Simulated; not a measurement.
# Lu2Na2S4, r2SCAN: a self-consistent calculation at fixed positions

Program: an electronic-structure code (development build), plane waves with its own PAW datasets. The cell is strained, with displaced atoms. It was generated, and needn't be a real material.

## Input

Lengths are in Å, energies in eV and positions fractional. Keys for the starting density, mixing and convergence are left out.

```yaml
crystal:
  lattice:
    - [5.874726, 3.326665, 0.096831]
    - [-1.95821, 3.326609, 0.025586]
    - [0.060562, -2.13253, 6.338101]
  atoms:
    - { symbol: Lu, position: [0.266511, 0.731262, 0.494099] }
    - { symbol: Lu, position: [0.736646, 0.300349, 0.531901] }
    - { symbol: Na, position: [0.001576, 0.046752, 0.993382] }
    - { symbol: Na, position: [0.514725, 0.5412, 0.017782] }
    - { symbol: S, position: [0.139998, 0.269145, 0.689789] }
    - { symbol: S, position: [0.634422, 0.799501, 0.736159] }
    - { symbol: S, position: [0.362857, 0.07675, 0.233984] }
    - { symbol: S, position: [0.877063, 0.63577, 0.260007] }
kpoints:
  mp_grid: { grid: [3, 5, 3], shift: [0.0, 0.5, 0.5] }
magnetization:
  spin_polarized: false
scf:
  occupations: { method: cold, width: 0.2013 }
  lower_state_search: "off"
hamiltonian:
  pseudopotentials: { kind: paw }
  xc: r2scan
total_charge: -1
basis:
  ecutwfc: 500
```

## Result

- Free energy: -36092.1167 eV per cell, -4511.5146 eV per atom (its zero depends on the PAW datasets)
- Energy extrapolated to zero smearing: -36092.1104 eV per cell
- Valence electrons: 93
- k-points at the start of the run: 23
- Spin: not polarised

Electrons near each atom are the smooth valence density's integral over a sphere (radii in Å: Lu 1.40, Na 1.40, S 1.32). The spheres may overlap, only waves up to 11 Å⁻¹ are summed, and the values aren't ionic charges.

| Atom | Electrons |
|---|---|
| Lu 1 | 23.09 |
| Lu 2 | 23.15 |
| Na 3 | 8.38 |
| Na 4 | 8.46 |
| S 5 | 5.60 |
| S 6 | 5.71 |
| S 7 | 5.51 |
| S 8 | 5.45 |

Long-wave Fourier components of the smooth valence density, as its integral over the cell times exp(-iG·r), in electrons:

| h k l | d, Å | Re | Im |
|---|---|---|---|
| 1 0 0 | 6.679 | -4.00 | 0.28 |
| 0 0 1 | 6.365 | -30.4 | 2.62 |
| 1 0 -1 | 4.985 | 7.96 | 1.19 |
| 1 0 1 | 4.305 | -2.38 | 1.71 |
| 0 1 0 | 3.708 | -6.79 | 1.46 |
| 0 1 -1 | 3.679 | 2.96 | -0.56 |
| 2 0 0 | 3.339 | -23.5 | -0.66 |
| 1 -1 0 | 3.322 | -17.6 | -1.28 |
| 1 1 -1 | 3.262 | -23.7 | -3.08 |
| 1 -1 1 | 3.185 | 36.7 | 5.75 |
| 0 0 2 | 3.182 | 36.5 | -9.45 |
| 1 1 0 | 3.167 | 37.0 | -12.0 |
| 2 0 -1 | 3.152 | 35.9 | 3.16 |
| 1 0 -2 | 3.051 | -9.11 | -3.35 |

This state isn't known to be the ground state.
